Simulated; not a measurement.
# Ti2O6Th, PBE: a self-consistent calculation at fixed positions

Program: an electronic-structure code (development build), plane waves with its own PAW datasets. The cell is disordered. It was generated, and needn't be a real material.

## Input

Lengths are in Å, energies in eV and positions fractional. Keys for the starting density, mixing and convergence are left out.

```yaml
crystal:
  lattice:
    - [5.170028, -0.639844, -0.09863]
    - [0.474123, 4.349478, 0.519066]
    - [-0.078584, -0.054595, 5.23533]
  atoms:
    - { symbol: Ti, position: [0.930543, 0.698082, 0.808461] }
    - { symbol: Ti, position: [0.472249, 0.05397, 0.807644] }
    - { symbol: O, position: [0.609676, 0.410989, 0.490983] }
    - { symbol: O, position: [0.856905, 0.237109, 0.678636] }
    - { symbol: Th, position: [0.250671, 0.778061, 0.314431] }
    - { symbol: O, position: [0.824494, 0.033739, 0.428543] }
    - { symbol: O, position: [0.146154, 0.251397, 0.547508] }
    - { symbol: O, position: [0.581576, 0.238319, 0.197848] }
    - { symbol: O, position: [0.795039, 0.969824, 0.120585] }
kpoints:
  mp_grid: { grid: [4, 4, 4], shift: [0.5, 0.0, 0.5] }
magnetization:
  spin_polarized: false
scf:
  occupations: { method: fermi_dirac, width: 0.0252 }
  lower_state_search: "off"
hamiltonian:
  pseudopotentials: { kind: paw }
  xc: pbe
total_charge: 1
basis:
  ecutwfc: 420
```

## Result

- Free energy: -21633.5040 eV per cell, -2403.7227 eV per atom (its zero depends on the PAW datasets)
- Energy extrapolated to zero smearing: -21633.4930 eV per cell
- Valence electrons: 71
- k-points at the start of the run: 32
- Spin: not polarised

Electrons near each atom are the smooth valence density's integral over a sphere (radii in Å: Ti 1.40, O 0.95, Th 1.40). The spheres may overlap, only waves up to 11 Å⁻¹ are summed, and the values aren't ionic charges.

| Atom | Electrons |
|---|---|
| Ti 1 | 10.58 |
| Ti 2 | 10.67 |
| O 3 | 5.47 |
| O 4 | 5.56 |
| Th 5 | 8.41 |
| O 6 | 5.50 |
| O 7 | 5.54 |
| O 8 | 5.44 |
| O 9 | 5.53 |

Long-wave Fourier components of the smooth valence density, as its integral over the cell times exp(-iG·r), in electrons:

| h k l | d, Å | Re | Im |
|---|---|---|---|
| 1 0 0 | 5.207 | 0.81 | 10.5 |
| 0 0 1 | 5.204 | -8.19 | 6.09 |
| 0 1 0 | 4.381 | 13.3 | -5.99 |
| 1 0 -1 | 3.739 | -1.26 | -3.07 |
| 1 0 1 | 3.625 | -4.24 | 7.36 |
| 0 1 1 | 3.540 | 5.82 | 7.91 |
| 1 -1 0 | 3.374 | -7.89 | -6.28 |
| 1 1 0 | 3.330 | 1.60 | 12.5 |
| 0 1 -1 | 3.190 | 4.03 | 9.71 |
| 1 -1 -1 | 2.972 | -10.8 | -2.13 |
| 1 1 1 | 2.885 | -5.06 | -7.41 |
| 1 1 -1 | 2.731 | -12.9 | 21.9 |
| 1 -1 1 | 2.709 | 2.08 | -8.43 |
| 2 0 0 | 2.604 | 2.40 | 5.10 |

This state isn't known to be the ground state.
